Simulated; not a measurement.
# Pb3YSn2Al2Sr3, PBE: a self-consistent calculation at fixed positions

Program: an electronic-structure code (development build), plane waves with its own PAW datasets. The cell is a stack of two films. It was generated, and needn't be a real material.

## Input

Lengths are in Å, energies in eV and positions fractional. Keys for the starting density, mixing and convergence are left out.

```yaml
crystal:
  lattice:
    - [4.641294, 0.002488, -0.067682]
    - [-0.002616, -4.920752, -0.045859]
    - [-0.221875, 0.142962, 14.599209]
  atoms:
    - { symbol: Pb, position: [0.889246, 0.849256, 0.241546] }
    - { symbol: Pb, position: [0.898828, 0.365228, 0.082824] }
    - { symbol: Pb, position: [0.409564, 0.371035, 0.242014] }
    - { symbol: "Y", position: [0.39577, 0.882806, 0.082738] }
    - { symbol: Sn, position: [0.935059, 0.069856, 0.493647] }
    - { symbol: Sn, position: [0.92616, 0.073029, 0.848809] }
    - { symbol: Al, position: [0.417482, 0.068236, 0.589095] }
    - { symbol: Al, position: [0.405295, 0.045268, 0.750751] }
    - { symbol: Sr, position: [0.930523, 0.567267, 0.670584] }
    - { symbol: Sr, position: [0.407618, 0.581371, 0.903412] }
    - { symbol: Sr, position: [0.431513, 0.574152, 0.438278] }
kpoints:
  mp_grid: { grid: [4, 4, 2], shift: [0.5, 0.0, 0.5] }
magnetization:
  spin_polarized: false
scf:
  occupations: { method: fermi_dirac }
  lower_state_search: "off"
hamiltonian:
  pseudopotentials: { kind: paw }
  xc: pbe
basis:
  ecutwfc: 420
```

## Result

- Free energy: -63326.3418 eV per cell, -5756.9402 eV per atom (its zero depends on the PAW datasets)
- Energy extrapolated to zero smearing: -63326.2324 eV per cell
- Valence electrons: 117
- k-points at the start of the run: 16
- Spin: not polarised

Electrons near each atom are the smooth valence density's integral over a sphere (radii in Å: Pb 1.40, Y 1.40, Sn 1.40, Al 1.40, Sr 1.40). The spheres may overlap, only waves up to 11 Å⁻¹ are summed, and the values aren't ionic charges.

| Atom | Electrons |
|---|---|
| Pb 1 | 12.03 |
| Pb 2 | 12.08 |
| Pb 3 | 12.09 |
| Y 4 | 8.88 |
| Sn 5 | 12.34 |
| Sn 6 | 12.31 |
| Al 7 | 2.16 |
| Al 8 | 2.13 |
| Sr 9 | 8.02 |
| Sr 10 | 8.10 |
| Sr 11 | 8.06 |

Long-wave Fourier components of the smooth valence density, as its integral over the cell times exp(-iG·r), in electrons:

| h k l | d, Å | Re | Im |
|---|---|---|---|
| 0 0 1 | 14.592 | 8.70 | -14.0 |
| 0 0 2 | 7.296 | -2.06 | -3.79 |
| 0 1 0 | 4.920 | 1.89 | -3.17 |
| 0 0 3 | 4.864 | -22.2 | 4.28 |
| 0 1 -1 | 4.689 | -3.68 | -6.35 |
| 1 0 0 | 4.640 | 13.1 | 6.53 |
| 0 1 1 | 4.635 | -1.97 | 3.56 |
| 1 0 -1 | 4.460 | -0.86 | -10.7 |
| 1 0 1 | 4.384 | -5.06 | 8.28 |
| 0 1 -2 | 4.116 | 3.71 | -8.57 |
| 0 1 2 | 4.043 | 2.49 | 2.07 |
| 1 0 -2 | 3.969 | -3.16 | 3.32 |
| 1 0 2 | 3.863 | 3.45 | -6.23 |
| 0 0 4 | 3.648 | 5.68 | -0.34 |

This state isn't known to be the ground state.
